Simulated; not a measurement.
# Tb3Mg3Cu3, PBE: a self-consistent calculation at fixed positions

Program: an electronic-structure code (development build), plane waves with its own PAW datasets. The cell is a known structure type with other elements put in, at an estimated volume. It was generated, and needn't be a real material.

## Input

Lengths are in Å, energies in eV and positions fractional. Keys for the starting density, mixing and convergence are left out.

```yaml
crystal:
  lattice:
    - [6.96148623, 0.0, 0.0]
    - [-3.48074311, 6.02882678, 0.0]
    - [0.0, 0.0, 4.25761794]
  atoms:
    - { symbol: Tb, position: [0.42374, 0.0, 0.0], spin: 6.0 }
    - { symbol: Tb, position: [0.57626, 0.57626, 0.0], spin: 6.0 }
    - { symbol: Tb, position: [0.0, 0.42374, 0.0], spin: 6.0 }
    - { symbol: Mg, position: [0.7552, 0.0, 0.5] }
    - { symbol: Mg, position: [0.2448, 0.2448, 0.5] }
    - { symbol: Mg, position: [0.0, 0.7552, 0.5] }
    - { symbol: Cu, position: [0.0, 0.0, 0.0], spin: 1.0 }
    - { symbol: Cu, position: [0.6667, 0.3333, 0.5], spin: 1.0 }
    - { symbol: Cu, position: [0.3333, 0.6667, 0.5], spin: 1.0 }
kpoints:
  mp_grid: { grid: [3, 3, 4], shift: [0.0, 0.0, 0.5] }
magnetization:
  spin_polarized: true
scf:
  occupations: { method: fermi_dirac }
hamiltonian:
  pseudopotentials: { kind: paw }
  xc: pbe
basis:
  ecutwfc: 420
```

## Result

- Free energy: -55479.5863 eV per cell, -6164.3985 eV per atom (its zero depends on the PAW datasets)
- Energy extrapolated to zero smearing: -55479.2004 eV per cell
- Valence electrons: 144
- k-points at the start of the run: 18 (the crystal's symmetry wasn't imposed)
- Spin: collinear
- Total spin moment of the cell: about 18.9 μB

Electrons near each atom are the smooth valence density's integral over a sphere (radii in Å: Tb 1.40, Mg 1.40, Cu 1.40). The spheres may overlap, only waves up to 11 Å⁻¹ are summed, and the values aren't ionic charges. The spin moments are the program's own, from other spheres that don't overlap.

| Atom | Electrons | Spin moment, μB |
|---|---|---|
| Tb 1 | 16.79 | 5.95 |
| Tb 2 | 16.79 | 5.95 |
| Tb 3 | 16.79 | 5.95 |
| Mg 4 | 9.15 | 0.02 |
| Mg 5 | 9.15 | 0.02 |
| Mg 6 | 9.15 | 0.02 |
| Cu 7 | 18.59 | 0.04 |
| Cu 8 | 18.62 | 0.04 |
| Cu 9 | 18.62 | 0.04 |

Long-wave Fourier components of the smooth valence density, as the integral over the cell of the density times exp(-iG·r), in electrons:

| h k l | d, Å | Re | Im |
|---|---|---|---|
| 0 1 0 | 6.029 | -3.10 | 0.00 |
| 1 0 0 | 6.029 | -3.10 | 0.00 |
| 1 -1 0 | 6.029 | -3.12 | 0.00 |
| 0 0 1 | 4.258 | 1.98 | 0.00 |
| 1 1 0 | 3.481 | 24.1 | -7.55 |
| 1 -2 0 | 3.481 | 24.1 | -7.55 |
| 2 -1 0 | 3.481 | 24.1 | 7.55 |
| 0 1 1 | 3.478 | 13.0 | 0.00 |
| 0 1 -1 | 3.478 | 13.0 | 0.00 |
| 1 0 1 | 3.478 | 13.0 | 0.00 |
| 1 0 -1 | 3.478 | 13.0 | 0.00 |
| 1 -1 1 | 3.478 | 13.1 | 0.00 |
| 1 -1 -1 | 3.478 | 13.1 | 0.00 |
| 0 2 0 | 3.014 | 17.7 | 0.00 |

This state isn't known to be the ground state. An open f shell has many self-consistent states, and a run often ends in a higher one.
